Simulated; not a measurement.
# La4CuLiO8, a composed functional: a self-consistent calculation at fixed positions

Program: an electronic-structure code (development build), plane waves with its own PAW datasets. The cell is strained, with displaced atoms. It was generated, and needn't be a real material.

## Input

Lengths are in Å, energies in eV and positions fractional. Keys for the starting density, mixing and convergence are left out.

```yaml
crystal:
  lattice:
    - [-5.232357, -0.005106, 0.002527]
    - [-0.005106, -5.269497, -0.010456]
    - [-0.000611, 2.647845, 6.602945]
  atoms:
    - { symbol: La, position: [0.031756, 0.356991, 0.728178] }
    - { symbol: La, position: [0.012186, 0.629896, 0.266081] }
    - { symbol: La, position: [0.508634, 0.883135, 0.721631] }
    - { symbol: La, position: [0.504687, 0.139849, 0.281538] }
    - { symbol: Cu, position: [0.007861, 0.008082, 0.000862] }
    - { symbol: Li, position: [0.487806, 0.511918, 0.006461] }
    - { symbol: O, position: [0.767096, 0.795822, 0.022862] }
    - { symbol: O, position: [0.237686, 0.249784, 0.005629] }
    - { symbol: O, position: [0.749441, 0.243055, 0.003912] }
    - { symbol: O, position: [0.244616, 0.787367, 0.016903] }
    - { symbol: O, position: [0.997456, 0.193789, 0.370473] }
    - { symbol: O, position: [0.007459, 0.812586, 0.629291] }
    - { symbol: O, position: [0.498178, 0.686433, 0.370481] }
    - { symbol: O, position: [0.512655, 0.333384, 0.654189] }
kpoints:
  mp_grid: { grid: [4, 4, 3], shift: [0.0, 0.0, 0.0] }
magnetization:
  spin_polarized: false
scf:
  occupations: { method: fermi_dirac, width: 0.0495 }
  lower_state_search: "off"
hamiltonian:
  pseudopotentials: { kind: paw }
  xc: { exchange: rpbe, correlation: lda }
basis:
  ecutwfc: 420
```

## Result

- Free energy: -36802.6965 eV per cell, -2628.7640 eV per atom (its zero depends on the PAW datasets)
- Energy extrapolated to zero smearing: -36802.6965 eV per cell
- Valence electrons: 114
- k-points at the start of the run: 26
- Spin: not polarised

Electrons near each atom are the smooth valence density's integral over a sphere (radii in Å: La 1.40, Cu 1.40, Li 1.40, O 0.95). The spheres may overlap, only waves up to 11 Å⁻¹ are summed, and the values aren't ionic charges.

| Atom | Electrons |
|---|---|
| La 1 | 8.25 |
| La 2 | 8.28 |
| La 3 | 8.26 |
| La 4 | 8.25 |
| Cu 5 | 20.81 |
| Li 6 | 3.86 |
| O 7 | 5.81 |
| O 8 | 5.85 |
| O 9 | 5.77 |
| O 10 | 5.84 |
| O 11 | 5.69 |
| O 12 | 5.68 |
| O 13 | 5.70 |
| O 14 | 5.69 |

Long-wave Fourier components of the smooth valence density, as the integral over the cell of the density times exp(-iG·r), in electrons:

| h k l | d, Å | Re | Im |
|---|---|---|---|
| 0 0 1 | 6.598 | 22.8 | -1.45 |
| 1 0 0 | 5.232 | 15.7 | -2.24 |
| 0 1 -1 | 4.900 | 15.3 | -1.69 |
| 0 1 0 | 4.887 | 17.1 | -1.92 |
| 1 0 1 | 4.102 | 15.7 | -1.75 |
| 1 0 -1 | 4.098 | 14.6 | -0.15 |
| 1 1 -1 | 3.579 | 12.8 | 0.34 |
| 1 1 0 | 3.575 | 11.9 | 0.19 |
| 1 -1 1 | 3.574 | 13.1 | 0.96 |
| 1 -1 0 | 3.568 | 11.5 | 1.52 |
| 0 1 -2 | 3.383 | 13.2 | 1.00 |
| 0 1 1 | 3.370 | 17.0 | -1.36 |
| 0 0 2 | 3.299 | 15.5 | -3.09 |
| 1 1 -2 | 2.842 | 12.0 | -2.50 |

This state isn't known to be the ground state.
